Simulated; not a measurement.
# Cr2Cl2B2F8, PBE: a self-consistent calculation at fixed positions

Program: an electronic-structure code (development build), plane waves with its own PAW datasets. The cell is a crystal's, with a point defect. It was generated, and needn't be a real material.

## Input

Lengths are in Å, energies in eV and positions fractional. Keys for the starting density, mixing and convergence are left out.

```yaml
crystal:
  lattice:
    - [4.74969, -0.000734, 0.011554]
    - [-0.001313, 8.49759, 0.016973]
    - [0.010462, 0.008593, 4.305609]
  atoms:
    - { symbol: Cr, position: [0.985369, 0.697188, 0.970616] }
    - { symbol: Cl, position: [0.499313, 0.301624, 0.489098] }
    - { symbol: Cr, position: [0.490366, 0.511989, 0.988506] }
    - { symbol: Cl, position: [0.989564, 0.48375, 0.481023] }
    - { symbol: B, position: [0.504759, 0.867697, 0.391765] }
    - { symbol: B, position: [0.005795, 0.130635, 0.907503] }
    - { symbol: F, position: [0.48807, 0.851781, 0.100095] }
    - { symbol: F, position: [0.988186, 0.135189, 0.611614] }
    - { symbol: F, position: [0.279573, 0.802512, 0.442138] }
    - { symbol: F, position: [0.200515, 0.200992, 0.9493] }
    - { symbol: F, position: [0.717393, 0.797165, 0.456396] }
    - { symbol: F, position: [0.777513, 0.200646, 0.967529] }
    - { symbol: F, position: [0.495567, 0.008819, 0.488306] }
    - { symbol: F, position: [0.98568, 0.997222, 0.992052] }
kpoints:
  mp_grid: { grid: [4, 2, 4], shift: [0.5, 0.5, 0.0] }
magnetization:
  spin_polarized: false
scf:
  occupations: { method: fermi_dirac }
  lower_state_search: "off"
hamiltonian:
  pseudopotentials: { kind: paw }
  xc: pbe
basis:
  ecutwfc: 420
```

## Result

- Free energy: -15681.2873 eV per cell, -1120.0920 eV per atom (its zero depends on the PAW datasets)
- Energy extrapolated to zero smearing: -15681.0389 eV per cell
- Valence electrons: 104
- k-points at the start of the run: 16
- Spin: not polarised

Electrons near each atom are the smooth valence density's integral over a sphere (radii in Å: Cr 1.40, Cl 1.28, B 1.15, F 0.96). The spheres may overlap, only waves up to 11 Å⁻¹ are summed, and the values aren't ionic charges.

| Atom | Electrons |
|---|---|
| Cr 1 | 12.54 |
| Cl 2 | 5.97 |
| Cr 3 | 12.55 |
| Cl 4 | 6.04 |
| B 5 | 10.00 |
| B 6 | 10.95 |
| F 7 | 7.00 |
| F 8 | 6.98 |
| F 9 | 7.03 |
| F 10 | 7.13 |
| F 11 | 7.02 |
| F 12 | 6.97 |
| F 13 | 6.96 |
| F 14 | 7.04 |

Long-wave Fourier components of the smooth valence density, as its integral over the cell times exp(-iG·r), in electrons:

| h k l | d, Å | Re | Im |
|---|---|---|---|
| 0 1 0 | 8.498 | 8.53 | 6.49 |
| 1 0 0 | 4.750 | 0.56 | 1.25 |
| 0 0 1 | 4.306 | 12.7 | 1.29 |
| 0 2 0 | 4.249 | -7.32 | -5.40 |
| 1 -1 0 | 4.146 | 4.64 | 3.65 |
| 1 1 0 | 4.145 | 4.47 | -3.08 |
| 0 1 1 | 3.847 | 3.38 | -1.46 |
| 0 1 -1 | 3.834 | -19.5 | 0.02 |
| 1 0 1 | 3.198 | 8.37 | 11.7 |
| 1 0 -1 | 3.182 | 9.38 | -11.2 |
| 1 -2 0 | 3.167 | -11.4 | 20.7 |
| 1 2 0 | 3.166 | -8.24 | -22.5 |
| 0 2 1 | 3.030 | 13.5 | -15.0 |
| 0 2 -1 | 3.018 | -12.6 | -15.0 |

This state isn't known to be the ground state.
